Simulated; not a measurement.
# Ga2Y, PBE: a self-consistent calculation at fixed positions

Program: an electronic-structure code (development build), plane waves with its own PAW datasets. The cell is a known structure type with other elements put in, then strained and with its atoms displaced. It was generated, and needn't be a real material.

## Input

Lengths are in Å, energies in eV and positions fractional. Keys for the starting density, mixing and convergence are left out.

```yaml
crystal:
  lattice:
    - [3.91193, -0.000581, 0.013016]
    - [-1.956468, 3.404215, 0.001242]
    - [0.013997, 0.009623, 4.200513]
  atoms:
    - { symbol: Ga, position: [0.331871, 0.667265, 0.517085] }
    - { symbol: Ga, position: [0.641816, 0.327751, 0.516218] }
    - { symbol: "Y", position: [0.993447, 0.954865, 0.949391] }
kpoints:
  mp_grid: { grid: [5, 5, 4], shift: [0.5, 0.0, 0.0] }
magnetization:
  spin_polarized: false
scf:
  occupations: { method: fermi_dirac }
  lower_state_search: "off"
hamiltonian:
  pseudopotentials: { kind: paw }
  xc: pbe
basis:
  ecutwfc: 420
```

## Result

- Free energy: -11415.7469 eV per cell, -3805.2490 eV per atom (its zero depends on the PAW datasets)
- Energy extrapolated to zero smearing: -11415.7257 eV per cell
- Valence electrons: 37
- k-points at the start of the run: 51
- Spin: not polarised

Electrons near each atom are the smooth valence density's integral over a sphere (radii in Å: Ga 1.40, Y 1.40). The spheres may overlap, only waves up to 11 Å⁻¹ are summed, and the values aren't ionic charges.

| Atom | Electrons |
|---|---|
| Ga 1 | 12.65 |
| Ga 2 | 12.65 |
| Y 3 | 8.97 |

Long-wave Fourier components of the smooth valence density, as its integral over the cell times exp(-iG·r), in electrons:

| h k l | d, Å | Re | Im |
|---|---|---|---|
| 0 0 1 | 4.200 | -14.3 | 4.53 |
| 0 1 0 | 3.404 | -3.68 | 1.54 |
| 1 -1 0 | 3.392 | -3.01 | -2.04 |
| 1 0 0 | 3.391 | -4.95 | -0.66 |
| 0 1 1 | 2.651 | 11.8 | 1.79 |
| 1 0 1 | 2.649 | 13.7 | 1.36 |
| 1 -1 1 | 2.644 | 12.1 | 0.06 |
| 0 1 -1 | 2.639 | 12.6 | 0.82 |
| 1 -1 -1 | 2.635 | 11.3 | -1.02 |
| 1 0 -1 | 2.628 | 13.5 | 0.56 |
| 0 0 2 | 2.100 | 16.5 | -1.16 |
| 1 -2 0 | 1.963 | 15.8 | -0.67 |
| 1 1 0 | 1.963 | 16.0 | 2.19 |
| 2 -1 0 | 1.956 | 15.9 | 1.46 |

This state isn't known to be the ground state.
